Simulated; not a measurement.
# TbSi4, PBE: a self-consistent calculation at fixed positions

Program: an electronic-structure code (development build), plane waves with its own PAW datasets. The system is an isolated atom, molecule or cluster in a periodic box.

## Input

Lengths are in Å, energies in eV and positions fractional. Keys for the starting density, mixing and convergence are left out.

```yaml
crystal:
  lattice:
    - [14.536891, 0.0, 0.0]
    - [0.0, 14.253058, 0.0]
    - [0.0, 0.0, 16.14543]
  atoms:
    - { symbol: Tb, position: [0.491821716, 0.581488375, 0.518186171], spin: 6 }
    - { symbol: Si, position: [0.481475388, 0.390931526, 0.457807779] }
    - { symbol: Si, position: [0.467968878, 0.609068474, 0.345111257] }
    - { symbol: Si, position: [0.616701431, 0.426615302, 0.496334736] }
    - { symbol: Si, position: [0.383298569, 0.517064458, 0.654888743] }
kpoints:
  mp_grid: { grid: [1, 1, 1], shift: [0.0, 0.0, 0.0] }
magnetization:
  spin_polarized: true
scf:
  occupations: { method: methfessel_paxton, width: 0.0886 }
hamiltonian:
  pseudopotentials: { kind: paw }
  xc: pbe
basis:
  ecutwfc: 420
```

## Result

- Free energy: -12476.3187 eV per cell, -2495.2637 eV per atom (its zero depends on the PAW datasets)
- Energy extrapolated to zero smearing: -12476.3195 eV per cell
- Valence electrons: 35
- k-points at the start of the run: 1
- Spin: collinear
- Total spin moment of the cell: about 5.0 μB

Electrons near each atom are the smooth valence density's integral over a sphere (radii in Å: Tb 1.40, Si 1.40). The spheres may overlap, only waves up to 11 Å⁻¹ are summed, and the values aren't ionic charges. The spin moments are the program's own, from other spheres that don't overlap.

| Atom | Electrons | Spin moment, μB |
|---|---|---|
| Tb 1 | 16.78 | 5.66 |
| Si 2 | 3.13 | 0.00 |
| Si 3 | 2.70 | 0.69 |
| Si 4 | 3.15 | -0.02 |
| Si 5 | 2.72 | -0.97 |

Long-wave Fourier components of the smooth valence density, as its integral over the cell times exp(-iG·r), in electrons:

| h k l | d, Å | Re | Im |
|---|---|---|---|
| 0 0 1 | 16.145 | -30.2 | 0.96 |
| 1 0 0 | 14.537 | -31.4 | -2.16 |
| 0 1 0 | 14.253 | -29.1 | 7.44 |
| 1 0 1 | 10.803 | 28.9 | 0.39 |
| 1 0 -1 | 10.803 | 25.9 | 0.96 |
| 0 1 1 | 10.685 | 25.1 | -7.78 |
| 0 1 -1 | 10.685 | 25.2 | -4.54 |
| 1 1 0 | 10.177 | 28.1 | -5.67 |
| 1 -1 0 | 10.177 | 24.1 | 9.48 |
| 1 1 1 | 8.610 | -26.0 | 6.74 |
| 1 1 -1 | 8.610 | -23.0 | 4.91 |
| 1 -1 1 | 8.610 | -22.8 | -6.07 |
| 1 -1 -1 | 8.610 | -19.7 | -7.95 |
| 0 0 2 | 8.073 | 20.6 | -1.94 |

This state isn't known to be the ground state.
